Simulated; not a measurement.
# Si2Na2As4K4, r2SCAN: a self-consistent calculation at fixed positions

Program: an electronic-structure code (development build), plane waves with its own PAW datasets. The cell is a known structure type with other elements put in, then strained and with its atoms displaced. It was generated, and needn't be a real material.

## Input

Lengths are in Å, energies in eV and positions fractional. Keys for the starting density, mixing and convergence are left out.

```yaml
crystal:
  lattice:
    - [0.034613, -0.008986, 6.509719]
    - [6.973408, -0.065371, 0.035453]
    - [3.397508, 7.681391, -3.247255]
  atoms:
    - { symbol: Si, position: [0.75764, 0.493548, 0.97076] }
    - { symbol: Si, position: [0.215079, 0.522263, 0.983812] }
    - { symbol: Na, position: [0.263095, 0.991465, 0.013451] }
    - { symbol: Na, position: [0.766698, 0.969564, 0.00267] }
    - { symbol: As, position: [0.607039, 0.565675, 0.191161] }
    - { symbol: As, position: [0.397337, 0.40125, 0.812092] }
    - { symbol: As, position: [0.897783, 0.750162, 0.799365] }
    - { symbol: As, position: [0.053323, 0.202762, 0.186142] }
    - { symbol: K, position: [0.825629, 0.418556, 0.649524] }
    - { symbol: K, position: [0.165967, 0.601327, 0.339688] }
    - { symbol: K, position: [0.69555, 0.046727, 0.354811] }
    - { symbol: K, position: [0.323891, 0.891569, 0.661613] }
kpoints:
  mp_grid: { grid: [3, 3, 3], shift: [0.0, 0.0, 0.0] }
magnetization:
  spin_polarized: false
scf:
  occupations: { method: fermi_dirac, width: 0.0348 }
  lower_state_search: "off"
hamiltonian:
  pseudopotentials: { kind: paw }
  xc: r2scan
basis:
  ecutwfc: 500
```

## Result

- Free energy: -29887.3727 eV per cell, -2490.6144 eV per atom (its zero depends on the PAW datasets)
- Energy extrapolated to zero smearing: -29887.3605 eV per cell
- Valence electrons: 122
- k-points at the start of the run: 14
- Spin: not polarised

Electrons near each atom are the smooth valence density's integral over a sphere (radii in Å: Si 1.40, Na 1.40, As 1.40, K 1.40). The spheres may overlap, only waves up to 11 Å⁻¹ are summed, and the values aren't ionic charges.

| Atom | Electrons |
|---|---|
| Si 1 | 3.31 |
| Si 2 | 3.24 |
| Na 3 | 8.26 |
| Na 4 | 8.28 |
| As 5 | 13.96 |
| As 6 | 14.06 |
| As 7 | 14.34 |
| As 8 | 14.05 |
| K 9 | 7.86 |
| K 10 | 7.83 |
| K 11 | 7.84 |
| K 12 | 7.85 |

Long-wave Fourier components of the smooth valence density, as its integral over the cell times exp(-iG·r), in electrons:

| h k l | d, Å | Re | Im |
|---|---|---|---|
| 0 0 1 | 7.709 | 25.6 | 0.48 |
| 0 1 0 | 6.398 | -9.08 | 3.72 |
| 0 1 1 | 6.309 | -8.80 | -5.98 |
| 1 0 -1 | 6.002 | -2.70 | 2.23 |
| 1 0 0 | 5.991 | 4.38 | 4.52 |
| 1 1 0 | 4.783 | 2.65 | -1.52 |
| 1 -1 -1 | 4.734 | -0.37 | -0.73 |
| 0 1 -1 | 4.174 | 14.6 | 3.26 |
| 0 1 2 | 4.100 | 15.8 | -2.83 |
| 1 1 -1 | 4.091 | 19.6 | 5.83 |
| 1 -1 0 | 4.053 | 17.9 | -1.48 |
| 1 0 -2 | 4.038 | -2.92 | 0.32 |
| 1 1 1 | 4.038 | -21.6 | -8.69 |
| 1 0 1 | 4.029 | 3.30 | -2.81 |

This state isn't known to be the ground state.
